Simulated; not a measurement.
# Ir2Si2Sm, PBE: a self-consistent calculation at fixed positions

Program: an electronic-structure code (development build), plane waves with its own PAW datasets. The cell matches entry 1539471 of the Crystallography Open Database, at 1.023 times its volume per atom.

## Input

Lengths are in Å, energies in eV and positions fractional. Keys for the starting density, mixing and convergence are left out.

```yaml
crystal:
  lattice:
    - [-2.04705969, 2.04705969, 5.04635733]
    - [2.04705969, -2.04705969, 5.04635733]
    - [2.04705969, 2.04705969, -5.04635733]
  atoms:
    - { symbol: Ir, position: [0.75, 0.25, 0.5], spin: 1.0 }
    - { symbol: Ir, position: [0.25, 0.75, 0.5], spin: 1.0 }
    - { symbol: Si, position: [0.375, 0.375, 0.0] }
    - { symbol: Si, position: [0.625, 0.625, 0.0] }
    - { symbol: Sm, position: [0.0, 0.0, 0.0], spin: 5.0 }
kpoints:
  mp_grid: { grid: [5, 5, 6], shift: [0.5, 0.5, 0.0] }
magnetization:
  spin_polarized: true
scf:
  occupations: { method: fermi_dirac, width: 0.0133 }
hamiltonian:
  pseudopotentials: { kind: paw }
  xc: pbe
basis:
  ecutwfc: 420
```

## Result

- Free energy: -33391.7053 eV per cell, -6678.3411 eV per atom (its zero depends on the PAW datasets)
- Energy extrapolated to zero smearing: -33391.7036 eV per cell
- Valence electrons: 58
- k-points at the start of the run: 76 (the crystal's symmetry wasn't imposed)
- Spin: collinear
- Total spin moment of the cell: about 5.7 μB

Electrons near each atom are the smooth valence density's integral over a sphere (radii in Å: Ir 1.40, Si 1.40, Sm 1.40). The spheres may overlap, only waves up to 11 Å⁻¹ are summed, and the values aren't ionic charges. The spin moments are the program's own, from other spheres that don't overlap.

| Atom | Electrons | Spin moment, μB |
|---|---|---|
| Ir 1 | 16.25 | -0.02 |
| Ir 2 | 16.25 | -0.02 |
| Si 3 | 4.00 | 0.00 |
| Si 4 | 4.00 | 0.00 |
| Sm 5 | 13.78 | 5.50 |

Long-wave Fourier components of the smooth valence density, as its integral over the cell times exp(-iG·r), in electrons:

| h k l | d, Å | Re | Im |
|---|---|---|---|
| 1 1 -1 | 5.046 | -15.4 | 0.00 |
| 0 1 0 | 3.794 | 8.05 | 0.00 |
| 0 1 -1 | 3.794 | 8.05 | 0.00 |
| 1 0 0 | 3.794 | 8.05 | 0.00 |
| 1 0 -1 | 3.794 | 8.06 | 0.00 |
| 0 0 1 | 2.895 | -8.90 | 0.00 |
| 1 -1 0 | 2.895 | -8.90 | 0.00 |
| 1 2 -2 | 2.599 | 8.41 | 0.00 |
| 1 2 -1 | 2.599 | 8.41 | 0.00 |
| 2 1 -2 | 2.599 | 8.41 | 0.00 |
| 2 1 -1 | 2.599 | 8.41 | 0.00 |
| 2 2 -2 | 2.523 | 22.2 | 0.00 |
| 0 2 -1 | 2.511 | 23.3 | 0.00 |
| 1 1 0 | 2.511 | 23.3 | 0.00 |

This state isn't known to be the ground state. An open f shell has many self-consistent states, and a run often ends in a higher one.
